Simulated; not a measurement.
# N6Mg6B2, a composed functional: a self-consistent calculation at fixed positions

Program: an electronic-structure code (development build), plane waves with its own PAW datasets. The cell is a known structure type with other elements put in, at an estimated volume, with no exact symmetry. It was generated, and needn't be a real material.

## Input

Lengths are in Å, energies in eV and positions fractional. Keys for the starting density, mixing and convergence are left out.

```yaml
crystal:
  lattice:
    - [1.78321614, 3.00944507, 0.02940514]
    - [-1.74664179, 2.98833433, 0.02870504]
    - [0.00316606, 0.15178033, 15.31022965]
  atoms:
    - { symbol: "N", position: [0.354209, 0.334415, 0.245814] }
    - { symbol: "N", position: [0.656507, 0.655994, 0.748303] }
    - { symbol: "N", position: [0.993306, 0.002378, 0.081221] }
    - { symbol: "N", position: [0.010376, 0.010083, 0.58109] }
    - { symbol: "N", position: [0.018717, 0.980425, 0.413424] }
    - { symbol: "N", position: [0.008, 0.006511, 0.915587] }
    - { symbol: Mg, position: [0.341513, 0.317076, 0.119102] }
    - { symbol: Mg, position: [0.656648, 0.673379, 0.619003] }
    - { symbol: Mg, position: [0.342125, 0.32015, 0.374595] }
    - { symbol: Mg, position: [0.669455, 0.653076, 0.87655] }
    - { symbol: Mg, position: [0.971861, 0.991939, 0.254307] }
    - { symbol: Mg, position: [0.99927, 0.997833, 0.74875] }
    - { symbol: B, position: [0.996636, 0.013064, 0.998654] }
    - { symbol: B, position: [0.973127, 0.029464, 0.50219] }
kpoints:
  mp_grid: { grid: [6, 6, 2], shift: [0.5, 0.0, 0.5] }
magnetization:
  spin_polarized: false
scf:
  occupations: { method: fermi_dirac }
  lower_state_search: "off"
hamiltonian:
  pseudopotentials: { kind: paw }
  xc:
    exchange: { pbe: { weight: 1.0, kappa: 0.626, mu: 0.1052 } }
    correlation: { pbe: { weight: 1.0, beta: 0.0767 } }
basis:
  ecutwfc: 420
```

## Result

- Free energy: -14001.1189 eV per cell, -1000.0799 eV per atom (its zero depends on the PAW datasets)
- Energy extrapolated to zero smearing: -14001.1185 eV per cell
- Valence electrons: 96
- k-points at the start of the run: 36
- Spin: not polarised

Electrons near each atom are the smooth valence density's integral over a sphere (radii in Å: N 1.02, Mg 1.40, B 1.15). The spheres may overlap, only waves up to 11 Å⁻¹ are summed, and the values aren't ionic charges.

| Atom | Electrons |
|---|---|
| N 1 | 5.00 |
| N 2 | 4.98 |
| N 3 | 5.27 |
| N 4 | 5.34 |
| N 5 | 5.14 |
| N 6 | 5.27 |
| Mg 7 | 9.70 |
| Mg 8 | 9.66 |
| Mg 9 | 9.73 |
| Mg 10 | 9.70 |
| Mg 11 | 9.79 |
| Mg 12 | 9.72 |
| B 13 | 4.99 |
| B 14 | 4.83 |

Long-wave Fourier components of the smooth valence density, as its integral over the cell times exp(-iG·r), in electrons:

| h k l | d, Å | Re | Im |
|---|---|---|---|
| 0 0 1 | 15.308 | -0.13 | -0.10 |
| 0 0 2 | 7.654 | -12.2 | 0.30 |
| 0 0 3 | 5.103 | 1.07 | 0.30 |
| 0 0 4 | 3.827 | -11.7 | -2.53 |
| 0 0 5 | 3.062 | -1.20 | 0.79 |
| 1 0 0 | 3.058 | 11.7 | 1.21 |
| 0 1 0 | 3.026 | 13.8 | -0.80 |
| 1 0 1 | 3.005 | -21.1 | 0.79 |
| 1 1 0 | 2.998 | 13.8 | 0.38 |
| 1 0 -1 | 2.993 | 21.4 | -0.49 |
| 0 1 1 | 2.974 | -23.4 | -2.13 |
| 0 1 -1 | 2.963 | 22.0 | 0.07 |
| 1 1 1 | 2.953 | 25.3 | 1.20 |
| 1 1 -1 | 2.932 | -25.5 | -0.56 |

This state isn't known to be the ground state.
